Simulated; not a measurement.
# V2P2Li2, r2SCAN with spin-orbit coupling: a self-consistent calculation at fixed positions

Program: an electronic-structure code (development build), plane waves with its own PAW datasets. The cell is a known structure type with other elements put in, at an estimated volume. It was generated, and needn't be a real material.

## Input

Lengths are in Å, energies in eV and positions fractional. Keys for the starting density, mixing and convergence are left out.

```yaml
crystal:
  lattice:
    - [4.084481, 0.0, 0.0]
    - [0.0, 4.084481, 0.0]
    - [0.0, 0.0, 5.887068]
  atoms:
    - { symbol: V, position: [0.0, 0.0, 0.0], spin: 2, spin_axis: [0.0, 0.0, 1.0] }
    - { symbol: V, position: [0.5, 0.5, 0.0], spin: -2, spin_axis: [0.0, 0.0, 1.0] }
    - { symbol: P, position: [0.0, 0.5, 0.7638] }
    - { symbol: P, position: [0.5, 0.0, 0.2362] }
    - { symbol: Li, position: [0.0, 0.0, 0.5] }
    - { symbol: Li, position: [0.5, 0.5, 0.5] }
kpoints:
  mp_grid: { grid: [5, 5, 3], shift: [0.0, 0.0, 0.5] }
magnetization:
  noncollinear: true
  spin_orbit: true
scf:
  occupations: { method: fermi_dirac }
hamiltonian:
  pseudopotentials: { kind: paw_fr }
  xc: r2scan
basis:
  ecutwfc: 500
```

## Result

- Free energy: -7764.6096 eV per cell, -1294.1016 eV per atom (its zero depends on the PAW datasets)
- Energy extrapolated to zero smearing: -7764.5604 eV per cell
- Valence electrons: 42
- k-points at the start of the run: 15
- Spin: spinor wavefunctions
- Total spin moment of the cell: about (0.0, 0.0, 0.0) μB

Electrons near each atom are the smooth valence density's integral over a sphere (radii in Å: V 1.40, P 1.39, Li 1.40). The spheres may overlap, only waves up to 11 Å⁻¹ are summed, and the values aren't ionic charges. The spin moments are the program's own, under a smooth weight round each atom that overlaps its neighbours', so an atom can show some of a neighbour's spin and they needn't add up to the total.

| Atom | Electrons | Spin moment (x, y, z), μB |
|---|---|---|
| V 1 | 12.17 | 0.00, 0.00, 1.55 |
| V 2 | 12.17 | 0.00, 0.00, -1.55 |
| P 3 | 4.80 | 0.00, 0.00, 0.00 |
| P 4 | 4.80 | 0.00, 0.00, 0.00 |
| Li 5 | 2.81 | 0.00, 0.00, -0.01 |
| Li 6 | 2.81 | 0.00, 0.00, 0.01 |

Long-wave Fourier components of the smooth valence density, as its integral over the cell times exp(-iG·r), in electrons:

| h k l | d, Å | Re | Im |
|---|---|---|---|
| 0 0 1 | 5.887 | 18.4 | 0.00 |
| 0 1 1 | 3.356 | 0.00 | -4.53 |
| 0 1 -1 | 3.356 | 0.00 | 4.53 |
| 1 0 1 | 3.356 | 0.00 | 4.53 |
| 1 0 -1 | 3.356 | 0.00 | -4.53 |
| 0 0 2 | 2.943 | 16.6 | 0.00 |
| 1 1 0 | 2.888 | 16.4 | 0.00 |
| 1 -1 0 | 2.888 | 16.4 | 0.00 |
| 1 1 1 | 2.593 | 11.2 | 0.00 |
| 1 1 -1 | 2.593 | 11.2 | 0.00 |
| 1 -1 1 | 2.593 | 11.2 | 0.00 |
| 1 -1 -1 | 2.593 | 11.2 | 0.00 |
| 0 1 2 | 2.388 | 0.00 | -0.39 |
| 0 1 -2 | 2.388 | 0.00 | 0.39 |

This state isn't known to be the ground state.
